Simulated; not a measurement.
# Co2Fe4O6, PBE +U: a self-consistent calculation at fixed positions

Program: an electronic-structure code (development build), plane waves with its own PAW datasets. The cell is a known structure type with other elements put in, at an estimated volume. It was generated, and needn't be a real material.

## Input

Lengths are in Å, energies in eV and positions fractional. Keys for the starting density, mixing and convergence are left out.

```yaml
crystal:
  lattice:
    - [3.79356938, 0.0, 0.0]
    - [0.0, 8.86746766, 0.0]
    - [0.0, 0.0, 3.02537166]
  atoms:
    - { symbol: Co, position: [0.25, 0.25, 0.369], spin: 3.0 }
    - { symbol: Co, position: [0.75, 0.75, 0.631], spin: 3.0 }
    - { symbol: Fe, position: [0.75, 0.086, 0.82], spin: 4.0 }
    - { symbol: Fe, position: [0.75, 0.414, 0.82], spin: 4.0 }
    - { symbol: Fe, position: [0.25, 0.914, 0.18], spin: 4.0 }
    - { symbol: Fe, position: [0.25, 0.586, 0.18], spin: 4.0 }
    - { symbol: O, position: [0.75, 0.25, 0.453] }
    - { symbol: O, position: [0.25, 0.75, 0.547] }
    - { symbol: O, position: [0.25, 0.094, 0.869] }
    - { symbol: O, position: [0.25, 0.406, 0.869] }
    - { symbol: O, position: [0.75, 0.906, 0.131] }
    - { symbol: O, position: [0.75, 0.594, 0.131] }
kpoints:
  mp_grid: { grid: [5, 2, 6], shift: [0.5, 0.0, 0.0] }
magnetization:
  spin_polarized: true
scf:
  occupations: { method: fermi_dirac }
hamiltonian:
  pseudopotentials: { kind: paw }
  xc: pbe
  hubbard:
    projectors: all-electron-ortho-atomic
    sites:
      - { species: Co, l: d, u_eff: 6.19 }
      - { species: Fe, l: d, u_eff: 2.91 }
basis:
  ecutwfc: 420
```

## Result

- Free energy: -31559.7932 eV per cell, -2629.9828 eV per atom (its zero depends on the PAW datasets)
- Energy extrapolated to zero smearing: -31559.7902 eV per cell
- Valence electrons: 134
- k-points at the start of the run: 32 (the crystal's symmetry wasn't imposed)
- Spin: collinear
- Total spin moment of the cell: about 14.0 μB

Electrons near each atom are the smooth valence density's integral over a sphere (radii in Å: Co 1.39, Fe 1.40, O 0.95). The spheres may overlap, only waves up to 11 Å⁻¹ are summed, and the values aren't ionic charges. The spin moments are the program's own, from other spheres that don't overlap.

| Atom | Electrons | Spin moment, μB |
|---|---|---|
| Co 1 | 17.30 | 2.49 |
| Co 2 | 17.30 | 2.49 |
| Fe 3 | 16.85 | 1.66 |
| Fe 4 | 16.85 | 1.66 |
| Fe 5 | 16.85 | 1.66 |
| Fe 6 | 16.85 | 1.66 |
| O 7 | 5.93 | 0.10 |
| O 8 | 5.93 | 0.10 |
| O 9 | 5.90 | 0.07 |
| O 10 | 5.90 | 0.07 |
| O 11 | 5.90 | 0.07 |
| O 12 | 5.90 | 0.07 |

Long-wave Fourier components of the smooth valence density, as its integral over the cell times exp(-iG·r), in electrons:

| h k l | d, Å | Re | Im |
|---|---|---|---|
| 0 2 0 | 4.434 | -6.19 | 0.00 |
| 1 1 0 | 3.488 | -2.52 | 0.00 |
| 1 -1 0 | 3.488 | 2.45 | 0.00 |
| 0 0 1 | 3.025 | 6.13 | 0.00 |
| 0 1 1 | 2.863 | 7.38 | 0.00 |
| 0 1 -1 | 2.863 | -7.38 | 0.00 |
| 0 2 1 | 2.499 | 34.9 | 0.00 |
| 0 2 -1 | 2.499 | 34.9 | 0.00 |
| 1 0 1 | 2.365 | -38.4 | 0.00 |
| 1 0 -1 | 2.365 | 38.4 | 0.00 |
| 1 3 0 | 2.332 | 38.6 | 0.00 |
| 1 -3 0 | 2.332 | -38.7 | 0.00 |
| 1 1 1 | 2.285 | 10.5 | 0.00 |
| 1 1 -1 | 2.285 | 10.5 | 0.00 |

A later search on this cell and these settings reached a state 10 meV per atom lower, so the state above isn't the ground state.
